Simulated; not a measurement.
# S4Au2O10, PBE: a self-consistent calculation at fixed positions

Program: an electronic-structure code (development build), plane waves with its own PAW datasets. The cell is a known structure type with other elements put in, at an estimated volume. It was generated, and needn't be a real material.

## Input

Lengths are in Å, energies in eV and positions fractional. Keys for the starting density, mixing and convergence are left out.

```yaml
crystal:
  lattice:
    - [0.0, 4.752945, 0.0]
    - [6.044709, -2.376472, 0.0]
    - [2.915909, 0.0, -7.234219]
  atoms:
    - { symbol: S, position: [0.2044, 0.2798, 0.17017] }
    - { symbol: S, position: [0.9246, 0.7202, 0.32983] }
    - { symbol: S, position: [0.7956, 0.7202, 0.82983] }
    - { symbol: S, position: [0.0754, 0.2798, 0.67017] }
    - { symbol: Au, position: [0.5, 0.0, 0.5] }
    - { symbol: Au, position: [0.5, 0.0, 0.0] }
    - { symbol: O, position: [0.882, 0.0, 0.25] }
    - { symbol: O, position: [0.118, 0.0, 0.75] }
    - { symbol: O, position: [0.4009, 0.2512, 0.3407] }
    - { symbol: O, position: [0.1497, 0.7488, 0.1593] }
    - { symbol: O, position: [0.5991, 0.7488, 0.6593] }
    - { symbol: O, position: [0.8503, 0.2512, 0.8407] }
    - { symbol: O, position: [0.3987, 0.2524, 0.0126] }
    - { symbol: O, position: [0.1463, 0.7476, 0.4874] }
    - { symbol: O, position: [0.6013, 0.7476, 0.9874] }
    - { symbol: O, position: [0.8537, 0.2524, 0.5126] }
kpoints:
  mp_grid: { grid: [4, 3, 3], shift: [0.5, 0.0, 0.0] }
magnetization:
  spin_polarized: false
scf:
  occupations: { method: fermi_dirac }
  lower_state_search: "off"
hamiltonian:
  pseudopotentials: { kind: paw }
  xc: pbe
basis:
  ecutwfc: 420
```

## Result

- Free energy: -35561.2020 eV per cell, -2222.5751 eV per atom (its zero depends on the PAW datasets)
- Energy extrapolated to zero smearing: -35561.1127 eV per cell
- Valence electrons: 122
- k-points at the start of the run: 18
- Spin: not polarised

Electrons near each atom are the smooth valence density's integral over a sphere (radii in Å: S 1.32, Au 1.40, O 0.95). The spheres may overlap, only waves up to 11 Å⁻¹ are summed, and the values aren't ionic charges.

| Atom | Electrons |
|---|---|
| S 1 | 6.54 |
| S 2 | 6.54 |
| S 3 | 6.54 |
| S 4 | 6.54 |
| Au 5 | 18.77 |
| Au 6 | 18.77 |
| O 7 | 5.69 |
| O 8 | 5.69 |
| O 9 | 5.84 |
| O 10 | 5.84 |
| O 11 | 5.84 |
| O 12 | 5.84 |
| O 13 | 5.83 |
| O 14 | 5.83 |
| O 15 | 5.83 |
| O 16 | 5.83 |

Long-wave Fourier components of the smooth valence density, as its integral over the cell times exp(-iG·r), in electrons:

| h k l | d, Å | Re | Im |
|---|---|---|---|
| 0 1 0 | 5.606 | 39.3 | 0.00 |
| 1 0 0 | 4.376 | -17.5 | 0.00 |
| 1 -1 0 | 4.376 | -17.5 | 0.00 |
| 1 -1 -1 | 4.013 | 17.6 | 0.00 |
| 1 0 1 | 4.013 | -17.6 | 0.00 |
| 0 1 2 | 3.743 | 22.8 | 0.00 |
| 0 0 2 | 3.617 | 21.5 | 0.00 |
| 1 0 -1 | 3.523 | 0.35 | 0.00 |
| 1 -1 1 | 3.523 | -0.35 | 0.00 |
| 1 1 1 | 3.053 | 14.2 | 0.00 |
| 1 -2 -1 | 3.053 | -14.2 | 0.00 |
| 1 -1 -2 | 3.012 | -40.6 | 0.00 |
| 1 0 2 | 3.012 | -40.6 | 0.00 |
| 1 1 0 | 2.938 | -20.2 | 0.00 |

This state isn't known to be the ground state.
